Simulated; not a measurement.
# NaZn4As3, PBE: a self-consistent calculation at fixed positions

Program: an electronic-structure code (development build), plane waves with its own PAW datasets. The cell is strained, with displaced atoms. It was generated, and needn't be a real material.

## Input

Lengths are in Å, energies in eV and positions fractional. Keys for the starting density, mixing and convergence are left out.

```yaml
crystal:
  lattice:
    - [2.028109, 3.674347, -0.038108]
    - [-2.191105, 3.768453, -0.041205]
    - [0.062467, -2.601231, 10.946786]
  atoms:
    - { symbol: Na, position: [0.47023, 0.523406, 0.483587] }
    - { symbol: Zn, position: [0.141317, 0.083302, 0.27397] }
    - { symbol: Zn, position: [0.919972, 0.901273, 0.721461] }
    - { symbol: Zn, position: [0.319131, 0.277462, 0.897651] }
    - { symbol: Zn, position: [0.727845, 0.692633, 0.109185] }
    - { symbol: As, position: [0.209022, 0.204014, 0.670626] }
    - { symbol: As, position: [0.792977, 0.777557, 0.324605] }
    - { symbol: As, position: [0.960952, 0.017927, 0.999751] }
kpoints:
  mp_grid: { grid: [5, 5, 2], shift: [0.5, 0.5, 0.5] }
magnetization:
  spin_polarized: false
scf:
  occupations: { method: fermi_dirac }
  lower_state_search: "off"
hamiltonian:
  pseudopotentials: { kind: paw }
  xc: pbe
basis:
  ecutwfc: 420
```

## Result

- Free energy: -29332.7043 eV per cell, -3666.5880 eV per atom (its zero depends on the PAW datasets)
- Energy extrapolated to zero smearing: -29332.7007 eV per cell
- Valence electrons: 102
- k-points at the start of the run: 25
- Spin: not polarised

Electrons near each atom are the smooth valence density's integral over a sphere (radii in Å: Na 1.40, Zn 1.40, As 1.40). The spheres may overlap, only waves up to 11 Å⁻¹ are summed, and the values aren't ionic charges.

| Atom | Electrons |
|---|---|
| Na 1 | 8.25 |
| Zn 2 | 11.27 |
| Zn 3 | 11.22 |
| Zn 4 | 11.17 |
| Zn 5 | 11.19 |
| As 6 | 14.17 |
| As 7 | 14.26 |
| As 8 | 14.06 |

Long-wave Fourier components of the smooth valence density, as its integral over the cell times exp(-iG·r), in electrons:

| h k l | d, Å | Re | Im |
|---|---|---|---|
| 0 0 1 | 10.918 | 6.80 | -1.50 |
| 0 0 2 | 5.459 | -8.96 | 0.41 |
| 0 1 0 | 3.710 | 20.2 | 0.37 |
| 1 1 -1 | 3.703 | 13.9 | -0.46 |
| 0 1 -1 | 3.655 | -11.2 | -5.49 |
| 0 0 3 | 3.639 | 28.2 | -0.26 |
| 1 1 0 | 3.609 | -11.8 | 0.80 |
| 1 0 0 | 3.575 | 18.4 | -0.51 |
| 1 0 -1 | 3.523 | -9.62 | 3.73 |
| 1 1 -2 | 3.413 | 32.2 | 2.46 |
| 0 1 1 | 3.387 | 29.0 | -0.59 |
| 1 0 1 | 3.284 | 25.8 | 5.97 |
| 0 1 -2 | 3.264 | -16.0 | -1.21 |
| 1 1 1 | 3.204 | -13.2 | 5.15 |

This state isn't known to be the ground state.
